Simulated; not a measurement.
# Pb3O8V2, r2SCAN: a self-consistent calculation at fixed positions

Program: an electronic-structure code (development build), plane waves with its own PAW datasets. The cell is strained, with displaced atoms. It was generated, and needn't be a real material.

## Input

Lengths are in Å, energies in eV and positions fractional. Keys for the starting density, mixing and convergence are left out.

```yaml
crystal:
  lattice:
    - [7.49474428, 0.07852076, -0.1039758]
    - [5.25997055, 5.38162382, -0.02672905]
    - [5.15835584, 2.27891749, 4.98676988]
  atoms:
    - { symbol: Pb, position: [0.00272674, 0.00354197, 0.00113057] }
    - { symbol: O, position: [0.34440442, 0.34162163, 0.32000713] }
    - { symbol: O, position: [0.64657182, 0.66297335, 0.67521025] }
    - { symbol: O, position: [0.27669294, 0.28582688, 0.75558602] }
    - { symbol: O, position: [0.74288816, 0.29316087, 0.27300903] }
    - { symbol: O, position: [0.26913535, 0.76427094, 0.28296944] }
    - { symbol: O, position: [0.71938496, 0.72387689, 0.25266878] }
    - { symbol: O, position: [0.72148104, 0.2413341, 0.7152944] }
    - { symbol: O, position: [0.2475189, 0.71697741, 0.72571644] }
    - { symbol: Pb, position: [0.18244539, 0.23110619, 0.20340127] }
    - { symbol: Pb, position: [0.79513344, 0.7956953, 0.79581793] }
    - { symbol: V, position: [0.40439122, 0.39325363, 0.42449752] }
    - { symbol: V, position: [0.60413236, 0.6008084, 0.56927035] }
kpoints:
  mp_grid: { grid: [4, 4, 4], shift: [0.0, 0.0, 0.5] }
magnetization:
  spin_polarized: false
scf:
  occupations: { method: fermi_dirac, width: 0.0171 }
  lower_state_search: "off"
hamiltonian:
  pseudopotentials: { kind: paw }
  xc: r2scan
basis:
  ecutwfc: 500
```

## Result

- Free energy: -46146.6296 eV per cell, -3549.7407 eV per atom (its zero depends on the PAW datasets)
- Energy extrapolated to zero smearing: -46146.6296 eV per cell
- Valence electrons: 116
- k-points at the start of the run: 32
- Spin: not polarised

Electrons near each atom are the smooth valence density's integral over a sphere (radii in Å: Pb 1.40, O 0.95, V 1.40). The spheres may overlap, only waves up to 11 Å⁻¹ are summed, and the values aren't ionic charges.

| Atom | Electrons |
|---|---|
| Pb 1 | 11.66 |
| O 2 | 6.07 |
| O 3 | 6.15 |
| O 4 | 5.73 |
| O 5 | 5.73 |
| O 6 | 5.63 |
| O 7 | 5.83 |
| O 8 | 5.67 |
| O 9 | 5.66 |
| Pb 10 | 11.67 |
| Pb 11 | 11.66 |
| V 12 | 15.93 |
| V 13 | 16.36 |

Long-wave Fourier components of the smooth valence density, as its integral over the cell times exp(-iG·r), in electrons:

| h k l | d, Å | Re | Im |
|---|---|---|---|
| 1 1 1 | 6.702 | -4.24 | 0.15 |
| 0 0 1 | 5.038 | -11.0 | -0.47 |
| 1 0 0 | 4.926 | -9.35 | 0.49 |
| 0 1 0 | 4.856 | -11.7 | -0.65 |
| 1 1 0 | 4.644 | 6.00 | 0.02 |
| 0 1 1 | 4.554 | 6.83 | 1.03 |
| 1 0 1 | 4.442 | 9.64 | -1.81 |
| 1 1 2 | 3.605 | -7.03 | -1.99 |
| 1 2 1 | 3.566 | -9.61 | -1.03 |
| 2 1 1 | 3.564 | -11.8 | -0.13 |
| 2 2 2 | 3.351 | -17.4 | -0.28 |
| 2 2 1 | 3.197 | 32.7 | -1.66 |
| 1 2 2 | 3.166 | 29.8 | -1.02 |
| 2 1 2 | 3.109 | 32.1 | 0.70 |

This state isn't known to be the ground state.
